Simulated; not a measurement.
# Os2Sb2, r2SCAN: a self-consistent calculation at fixed positions

Program: an electronic-structure code (development build), plane waves with its own PAW datasets. The cell is a known structure type with other elements put in, then strained and with its atoms displaced. It was generated, and needn't be a real material.

## Input

Lengths are in Å, energies in eV and positions fractional. Keys for the starting density, mixing and convergence are left out.

```yaml
crystal:
  lattice:
    - [2.101086, 3.638666, -3.8e-05]
    - [-2.102383, 3.639414, -0.000178]
    - [0.000184, -0.000165, 5.562037]
  atoms:
    - { symbol: Os, position: [0.027726, 0.973863, 0.937023] }
    - { symbol: Os, position: [0.963801, 0.045788, 0.473482] }
    - { symbol: Sb, position: [0.357896, 0.333848, 0.270859] }
    - { symbol: Sb, position: [0.627733, 0.709535, 0.704081] }
kpoints:
  mp_grid: { grid: [5, 5, 3], shift: [0.0, 0.0, 0.0] }
magnetization:
  spin_polarized: false
scf:
  occupations: { method: fermi_dirac }
  lower_state_search: "off"
hamiltonian:
  pseudopotentials: { kind: paw }
  xc: r2scan
basis:
  ecutwfc: 500
```

## Result

- Free energy: -35791.0789 eV per cell, -8947.7697 eV per atom (its zero depends on the PAW datasets)
- Energy extrapolated to zero smearing: -35791.0130 eV per cell
- Valence electrons: 62
- k-points at the start of the run: 38
- Spin: not polarised

Electrons near each atom are the smooth valence density's integral over a sphere (radii in Å: Os 1.40, Sb 1.40). The spheres may overlap, only waves up to 11 Å⁻¹ are summed, and the values aren't ionic charges.

| Atom | Electrons |
|---|---|
| Os 1 | 14.78 |
| Os 2 | 15.08 |
| Sb 3 | 13.21 |
| Sb 4 | 13.28 |

Long-wave Fourier components of the smooth valence density, as its integral over the cell times exp(-iG·r), in electrons:

| h k l | d, Å | Re | Im |
|---|---|---|---|
| 0 0 1 | 5.562 | -6.02 | 2.55 |
| 0 1 0 | 3.641 | 13.3 | -0.22 |
| 1 0 0 | 3.639 | 7.68 | -0.04 |
| 1 1 0 | 3.639 | 12.6 | 0.05 |
| 0 1 -1 | 3.046 | 17.8 | -1.77 |
| 0 1 1 | 3.046 | -16.2 | 7.00 |
| 1 0 1 | 3.046 | -10.1 | -2.87 |
| 1 0 -1 | 3.045 | 14.0 | -6.17 |
| 1 1 -1 | 3.045 | -14.4 | 0.75 |
| 1 1 1 | 3.045 | 16.6 | 2.30 |
| 0 0 2 | 2.781 | -1.14 | 6.47 |
| 0 1 -2 | 2.210 | 9.45 | -7.09 |
| 0 1 2 | 2.210 | 19.1 | 5.52 |
| 1 0 2 | 2.210 | 21.9 | 9.17 |

This state isn't known to be the ground state.
